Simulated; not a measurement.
# O8Fe4Mn2, PBE +U: a self-consistent calculation at fixed positions

Program: an electronic-structure code (development build), plane waves with its own PAW datasets. The cell matches entry 1528316 of the Crystallography Open Database, at 1.013 times its volume per atom.

## Input

Lengths are in Å, energies in eV and positions fractional. Keys for the starting density, mixing and convergence are left out.

```yaml
crystal:
  lattice:
    - [0.0, 4.26738215, 4.26738215]
    - [4.26738215, 0.0, 4.26738215]
    - [4.26738215, 4.26738215, 0.0]
  atoms:
    - { symbol: O, position: [0.2639, 0.2639, 0.2639] }
    - { symbol: O, position: [0.2917, 0.7361, 0.7361] }
    - { symbol: O, position: [0.2639, 0.2639, 0.7083] }
    - { symbol: O, position: [0.7361, 0.2917, 0.7361] }
    - { symbol: O, position: [0.7083, 0.2639, 0.2639] }
    - { symbol: O, position: [0.7361, 0.7361, 0.7361] }
    - { symbol: O, position: [0.2639, 0.7083, 0.2639] }
    - { symbol: O, position: [0.7361, 0.7361, 0.2917] }
    - { symbol: Fe, position: [0.5, 0.5, 0.5] }
    - { symbol: Fe, position: [0.0, 0.5, 0.5] }
    - { symbol: Fe, position: [0.5, 0.5, 0.0] }
    - { symbol: Fe, position: [0.5, 0.0, 0.5] }
    - { symbol: Mn, position: [0.125, 0.125, 0.125] }
    - { symbol: Mn, position: [0.875, 0.875, 0.875] }
kpoints:
  mp_grid: { grid: [4, 4, 4], shift: [0.0, 0.0, 0.0] }
magnetization:
  spin_polarized: true
scf:
  occupations: { method: fermi_dirac }
hamiltonian:
  pseudopotentials: { kind: paw }
  xc: pbe
  hubbard: { projectors: atomic, sites: [{ species: Mn, l: d, u_eff: 5.67 }] }
basis:
  ecutwfc: 420
```

## Result

- Free energy: -30253.8839 eV per cell, -2160.9917 eV per atom (its zero depends on the PAW datasets)
- Energy extrapolated to zero smearing: -30253.7982 eV per cell
- Valence electrons: 142
- k-points at the start of the run: 36 (the crystal's symmetry wasn't imposed)
- Spin: collinear
- Total spin moment of the cell: about -0.3 μB

Electrons near each atom are the smooth valence density's integral over a sphere (radii in Å: O 0.95, Fe 1.40, Mn 1.40). The spheres may overlap, only waves up to 11 Å⁻¹ are summed, and the values aren't ionic charges. The spin moments are the program's own, from other spheres that don't overlap.

| Atom | Electrons | Spin moment, μB |
|---|---|---|
| O 1 | 5.72 | 0.11 |
| O 2 | 5.72 | 0.11 |
| O 3 | 5.72 | 0.26 |
| O 4 | 5.72 | 0.11 |
| O 5 | 5.72 | 0.11 |
| O 6 | 5.72 | 0.11 |
| O 7 | 5.72 | 0.11 |
| O 8 | 5.72 | 0.26 |
| Fe 9 | 15.89 | 3.60 |
| Fe 10 | 15.89 | 3.60 |
| Fe 11 | 15.90 | -3.43 |
| Fe 12 | 15.89 | 3.60 |
| Mn 13 | 14.24 | -4.05 |
| Mn 14 | 14.24 | -4.05 |

Long-wave Fourier components of the smooth valence density, as its integral over the cell times exp(-iG·r), in electrons:

| h k l | d, Å | Re | Im |
|---|---|---|---|
| 0 0 1 | 4.928 | -15.1 | 0.00 |
| 0 1 0 | 4.928 | -15.2 | 0.00 |
| 1 0 0 | 4.928 | -15.2 | 0.00 |
| 1 1 1 | 4.928 | 15.2 | 0.00 |
| 0 1 -1 | 3.018 | 21.7 | 0.00 |
| 1 0 -1 | 3.018 | 21.7 | 0.00 |
| 1 1 2 | 3.018 | -21.7 | 0.00 |
| 1 2 1 | 3.018 | -21.7 | 0.00 |
| 1 -1 0 | 3.018 | 21.7 | 0.00 |
| 2 1 1 | 3.018 | -21.7 | 0.00 |
| 0 1 2 | 2.573 | -32.3 | 0.00 |
| 0 2 1 | 2.573 | -32.3 | 0.00 |
| 1 0 2 | 2.573 | -32.3 | 0.00 |
| 1 1 -1 | 2.573 | 32.3 | 0.00 |

This state isn't known to be the ground state.
